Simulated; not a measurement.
# Bi2MnO4Sc, PBEsol +U with spin-orbit coupling: a self-consistent calculation at fixed positions

Program: an electronic-structure code (development build), plane waves with its own PAW datasets. The cell is a known structure type with other elements put in, then strained and with its atoms displaced. It was generated, and needn't be a real material.

## Input

Lengths are in Å, energies in eV and positions fractional. Keys for the starting density, mixing and convergence are left out.

```yaml
crystal:
  lattice:
    - [3.551814, -0.011103, 0.033547]
    - [-0.011103, 3.562597, 0.022094]
    - [0.082704, 0.05447, 8.600832]
  atoms:
    - { symbol: Bi, position: [0.493121, 0.502417, 0.746056] }
    - { symbol: Bi, position: [0.489973, 0.514486, 0.255527] }
    - { symbol: Mn, position: [0.014516, 0.995286, 0.507827], spin: 4.5, spin_axis: [-0.29118, 0.95576, -0.04175] }
    - { symbol: O, position: [0.488775, 0.991604, 0.856977] }
    - { symbol: O, position: [0.007017, 0.497649, 0.864349] }
    - { symbol: O, position: [0.492135, 0.982356, 0.139055] }
    - { symbol: O, position: [0.980474, 0.489621, 0.142095] }
    - { symbol: Sc, position: [0.998012, 0.992726, 0.00137] }
kpoints:
  mp_grid: { grid: [5, 5, 2], shift: [0.0, 0.0, 0.0] }
magnetization:
  noncollinear: true
  spin_orbit: true
scf:
  occupations: { method: fermi_dirac }
hamiltonian:
  pseudopotentials: { kind: paw_fr }
  xc: pbesol
  hubbard:
    projectors: all-electron-ortho-atomic
    sites: [{ species: Mn, l: d, u_eff: 3.81 }]
basis:
  ecutwfc: 420
```

## Result

- Free energy: -32785.2981 eV per cell, -4098.1623 eV per atom (its zero depends on the PAW datasets)
- Energy extrapolated to zero smearing: -32785.2580 eV per cell
- Valence electrons: 80
- k-points at the start of the run: 50
- Spin: spinor wavefunctions
- Total spin moment of the cell: about (0.6, 0.4, -4.8) μB

Electrons near each atom are the smooth valence density's integral over a sphere (radii in Å: Bi 1.40, Mn 1.40, O 0.95, Sc 1.40). The spheres may overlap, only waves up to 11 Å⁻¹ are summed, and the values aren't ionic charges. The spin moments are the program's own, under a smooth weight round each atom that overlaps its neighbours', so an atom can show some of a neighbour's spin and they needn't add up to the total.

| Atom | Electrons | Spin moment (x, y, z), μB |
|---|---|---|
| Bi 1 | 13.45 | 0.00, 0.00, 0.00 |
| Bi 2 | 13.47 | 0.00, 0.00, 0.00 |
| Mn 3 | 13.77 | 0.50, 0.33, -4.19 |
| O 4 | 5.88 | 0.00, 0.00, -0.01 |
| O 5 | 5.87 | 0.00, 0.00, 0.00 |
| O 6 | 5.89 | 0.00, 0.00, 0.00 |
| O 7 | 5.88 | 0.00, 0.00, -0.01 |
| Sc 8 | 10.24 | 0.00, 0.00, 0.00 |

Eigenvalues of the Hubbard occupation matrices (spin and orbital together):

- Mn 3 3d: 0.02 0.03 0.03 0.06 0.10 0.99 0.99 0.99 1.00 1.00

Long-wave Fourier components of the smooth valence density, as its integral over the cell times exp(-iG·r), in electrons:

| h k l | d, Å | Re | Im |
|---|---|---|---|
| 0 0 1 | 8.599 | 9.86 | 0.56 |
| 0 0 2 | 4.300 | -4.74 | -1.11 |
| 0 1 0 | 3.562 | -0.03 | 2.04 |
| 1 0 0 | 3.551 | -0.05 | -2.11 |
| 0 1 1 | 3.306 | -2.76 | 0.85 |
| 1 0 1 | 3.305 | -2.61 | 1.26 |
| 0 1 -1 | 3.276 | -4.04 | -0.42 |
| 1 0 -1 | 3.260 | -3.70 | 0.67 |
| 0 0 3 | 2.866 | -17.5 | 1.46 |
| 1 0 2 | 2.764 | 30.9 | -1.10 |
| 0 1 2 | 2.760 | 29.7 | -1.50 |
| 0 1 -2 | 2.726 | 29.3 | 1.06 |
| 1 0 -2 | 2.713 | 28.9 | 1.02 |
| 1 -1 0 | 2.523 | 11.3 | 0.24 |

This state isn't known to be the ground state.
